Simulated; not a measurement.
# NiO2H2, PBEsol with spin-orbit coupling: a self-consistent calculation at fixed positions

Program: an electronic-structure code (development build), plane waves with its own PAW datasets. The cell matches entry 1548811 of the Crystallography Open Database, at 1.022 times its volume per atom.

## Input

Lengths are in Å, energies in eV and positions fractional. Keys for the starting density, mixing and convergence are left out.

```yaml
crystal:
  lattice:
    - [3.149065, 0.0, 0.0]
    - [-1.574532, 2.727172, 0.0]
    - [0.0, 0.0, 4.638797]
  atoms:
    - { symbol: Ni, position: [0.0, 0.0, 0.0], spin: 2, spin_axis: [1.0, 0.0, 0.0] }
    - { symbol: O, position: [0.3333, 0.6667, 0.2153] }
    - { symbol: O, position: [0.6667, 0.3333, 0.7847] }
    - { symbol: H, position: [0.3333, 0.6667, 0.4537] }
    - { symbol: H, position: [0.6667, 0.3333, 0.5463] }
kpoints:
  mp_grid: { grid: [7, 7, 4], shift: [0.0, 0.0, 0.0] }
magnetization:
  noncollinear: true
  spin_orbit: true
scf:
  occupations: { method: fermi_dirac }
hamiltonian:
  pseudopotentials: { kind: paw_fr }
  xc: pbesol
basis:
  ecutwfc: 420
```

## Result

- Free energy: -6956.8326 eV per cell, -1391.3665 eV per atom (its zero depends on the PAW datasets)
- Energy extrapolated to zero smearing: -6956.8315 eV per cell
- Valence electrons: 32
- k-points at the start of the run: 99
- Spin: spinor wavefunctions
- Total spin moment of the cell: about (2.0, 0.0, 0.0) μB

Electrons near each atom are the smooth valence density's integral over a sphere (radii in Å: Ni 1.38, O 0.95, H 0.66). The spheres may overlap, only waves up to 11 Å⁻¹ are summed, and the values aren't ionic charges. The spin moments are the program's own, under a smooth weight round each atom that overlaps its neighbours', so an atom can show some of a neighbour's spin and they needn't add up to the total.

| Atom | Electrons | Spin moment (x, y, z), μB |
|---|---|---|
| Ni 1 | 17.68 | 1.57, 0.00, 0.00 |
| O 2 | 5.71 | 0.29, 0.00, 0.00 |
| O 3 | 5.71 | 0.29, 0.00, 0.00 |
| H 4 | 0.76 | 0.11, 0.00, 0.00 |
| H 5 | 0.76 | 0.11, 0.00, 0.00 |

Long-wave Fourier components of the smooth valence density, as its integral over the cell times exp(-iG·r), in electrons:

| h k l | d, Å | Re | Im |
|---|---|---|---|
| 0 0 1 | 4.639 | 16.6 | 0.00 |
| 0 1 0 | 2.727 | 8.28 | 0.00 |
| 1 0 0 | 2.727 | 8.28 | 0.00 |
| 1 -1 0 | 2.727 | 8.27 | 0.00 |
| 0 1 1 | 2.351 | 17.7 | 0.00 |
| 0 1 -1 | 2.351 | 5.04 | 0.00 |
| 1 0 1 | 2.351 | 5.04 | 0.00 |
| 1 0 -1 | 2.351 | 17.7 | 0.00 |
| 1 -1 1 | 2.351 | 17.7 | 0.00 |
| 1 -1 -1 | 2.351 | 5.04 | 0.00 |
| 0 0 2 | 2.319 | 5.67 | 0.00 |
| 0 1 2 | 1.767 | 12.9 | 0.00 |
| 0 1 -2 | 1.767 | 9.94 | 0.00 |
| 1 0 2 | 1.767 | 9.94 | 0.00 |

This state isn't known to be the ground state.
